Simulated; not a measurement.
# S2Li, PBE: a self-consistent calculation at fixed positions

Program: an electronic-structure code (development build), plane waves with its own PAW datasets. The cell is a crystal's, with a point defect. It was generated, and needn't be a real material.

## Input

Lengths are in Å, energies in eV and positions fractional. Keys for the starting density, mixing and convergence are left out.

```yaml
crystal:
  lattice:
    - [3.331678, 0.060306, -0.013768]
    - [-1.613612, 2.913593, 0.004889]
    - [-0.025001, -0.004184, 6.039593]
  atoms:
    - { symbol: S, position: [0.317879, 0.703332, 0.236827] }
    - { symbol: S, position: [0.638962, 0.273974, 0.719651] }
    - { symbol: Li, position: [0.11036, 0.002339, 0.532464] }
kpoints:
  mp_grid: { grid: [6, 6, 3], shift: [0.5, 0.0, 0.0] }
magnetization:
  spin_polarized: false
scf:
  occupations: { method: gaussian, width: 0.0336 }
  lower_state_search: "off"
hamiltonian:
  pseudopotentials: { kind: paw }
  xc: pbe
basis:
  ecutwfc: 420
```

## Result

- Free energy: -2006.9444 eV per cell, -668.9815 eV per atom (its zero depends on the PAW datasets)
- Energy extrapolated to zero smearing: -2006.9434 eV per cell
- Valence electrons: 15
- k-points at the start of the run: 54
- Spin: not polarised

Electrons near each atom are the smooth valence density's integral over a sphere (radii in Å: S 1.32, Li 1.40). The spheres may overlap, only waves up to 11 Å⁻¹ are summed, and the values aren't ionic charges.

| Atom | Electrons |
|---|---|
| S 1 | 4.82 |
| S 2 | 5.02 |
| Li 3 | 3.62 |

Long-wave Fourier components of the smooth valence density, as its integral over the cell times exp(-iG·r), in electrons:

| h k l | d, Å | Re | Im |
|---|---|---|---|
| 0 0 1 | 6.039 | -2.99 | 0.49 |
| 0 0 2 | 3.020 | -3.08 | -2.14 |
| 1 0 0 | 2.944 | -1.19 | -1.57 |
| 0 1 0 | 2.942 | 0.81 | -0.16 |
| 1 -1 0 | 2.855 | -1.87 | -1.43 |
| 1 0 -1 | 2.654 | 1.94 | 0.86 |
| 0 1 -1 | 2.646 | -5.49 | -0.07 |
| 0 1 1 | 2.644 | 2.08 | 1.20 |
| 1 0 1 | 2.638 | -4.05 | 0.54 |
| 1 -1 -1 | 2.587 | -3.96 | 1.04 |
| 1 -1 1 | 2.574 | 1.65 | 1.92 |
| 1 0 -2 | 2.116 | 2.28 | -0.61 |
| 0 1 -2 | 2.109 | 2.13 | 0.52 |
| 0 1 2 | 2.106 | 1.50 | -0.56 |

This state isn't known to be the ground state.
